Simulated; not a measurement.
# Sn2Fe2As4O4, r2SCAN: a self-consistent calculation at fixed positions

Program: an electronic-structure code (development build), plane waves with its own PAW datasets. The cell is a known structure type with other elements put in, then strained and with its atoms displaced. It was generated, and needn't be a real material.

## Input

Lengths are in Å, energies in eV and positions fractional. Keys for the starting density, mixing and convergence are left out.

```yaml
crystal:
  lattice:
    - [-0.045089, 5.330697, -0.003798]
    - [6.391453, -2.71949, -0.022743]
    - [1.43453, -0.007919, -5.733992]
  atoms:
    - { symbol: Sn, position: [0.192056, 0.006615, 0.748749] }
    - { symbol: Sn, position: [0.80073, 0.994845, 0.254446] }
    - { symbol: Fe, position: [0.502306, 0.504256, 0.998465] }
    - { symbol: Fe, position: [0.993979, 0.489846, 0.485111] }
    - { symbol: As, position: [0.757383, 0.405567, 0.810389] }
    - { symbol: As, position: [0.344072, 0.607063, 0.673047] }
    - { symbol: As, position: [0.244808, 0.60631, 0.180726] }
    - { symbol: As, position: [0.620731, 0.393069, 0.329279] }
    - { symbol: O, position: [0.176518, 0.192573, 0.028913] }
    - { symbol: O, position: [0.008413, 0.817664, 0.444517] }
    - { symbol: O, position: [0.804094, 0.802224, 0.959755] }
    - { symbol: O, position: [0.02045, 0.192461, 0.532367] }
kpoints:
  mp_grid: { grid: [4, 3, 3], shift: [0.0, 0.5, 0.0] }
magnetization:
  spin_polarized: false
scf:
  occupations: { method: cold, width: 0.046 }
  lower_state_search: "off"
hamiltonian:
  pseudopotentials: { kind: paw }
  xc: r2scan
basis:
  ecutwfc: 500
```

## Result

- Free energy: -42772.9117 eV per cell, -3564.4093 eV per atom (its zero depends on the PAW datasets)
- Energy extrapolated to zero smearing: -42772.9098 eV per cell
- Valence electrons: 144
- k-points at the start of the run: 19
- Spin: not polarised

Electrons near each atom are the smooth valence density's integral over a sphere (radii in Å: Sn 1.40, Fe 1.40, As 1.40, O 0.95). The spheres may overlap, only waves up to 11 Å⁻¹ are summed, and the values aren't ionic charges.

| Atom | Electrons |
|---|---|
| Sn 1 | 12.10 |
| Sn 2 | 12.09 |
| Fe 3 | 16.86 |
| Fe 4 | 17.07 |
| As 5 | 14.23 |
| As 6 | 14.22 |
| As 7 | 14.36 |
| As 8 | 14.31 |
| O 9 | 5.58 |
| O 10 | 5.57 |
| O 11 | 5.59 |
| O 12 | 5.61 |

Long-wave Fourier components of the smooth valence density, as its integral over the cell times exp(-iG·r), in electrons:

| h k l | d, Å | Re | Im |
|---|---|---|---|
| 0 1 0 | 6.172 | -39.7 | 0.11 |
| 0 0 1 | 5.728 | -2.15 | -1.24 |
| 1 -1 0 | 4.924 | 8.52 | 0.56 |
| 1 0 0 | 4.864 | 7.16 | -1.63 |
| 0 1 1 | 4.835 | 1.39 | 2.40 |
| 1 -1 -1 | 3.927 | 13.7 | 0.41 |
| 1 0 1 | 3.902 | -14.0 | 0.81 |
| 0 1 -1 | 3.762 | -0.56 | 2.01 |
| 1 -1 1 | 3.567 | 35.9 | 0.67 |
| 1 0 -1 | 3.540 | -33.4 | 0.46 |
| 1 -2 0 | 3.284 | 36.0 | 1.73 |
| 1 1 0 | 3.231 | 33.5 | -0.82 |
| 1 -2 -1 | 3.125 | -37.6 | -1.49 |
| 0 2 0 | 3.086 | 37.1 | 0.48 |

This state isn't known to be the ground state.
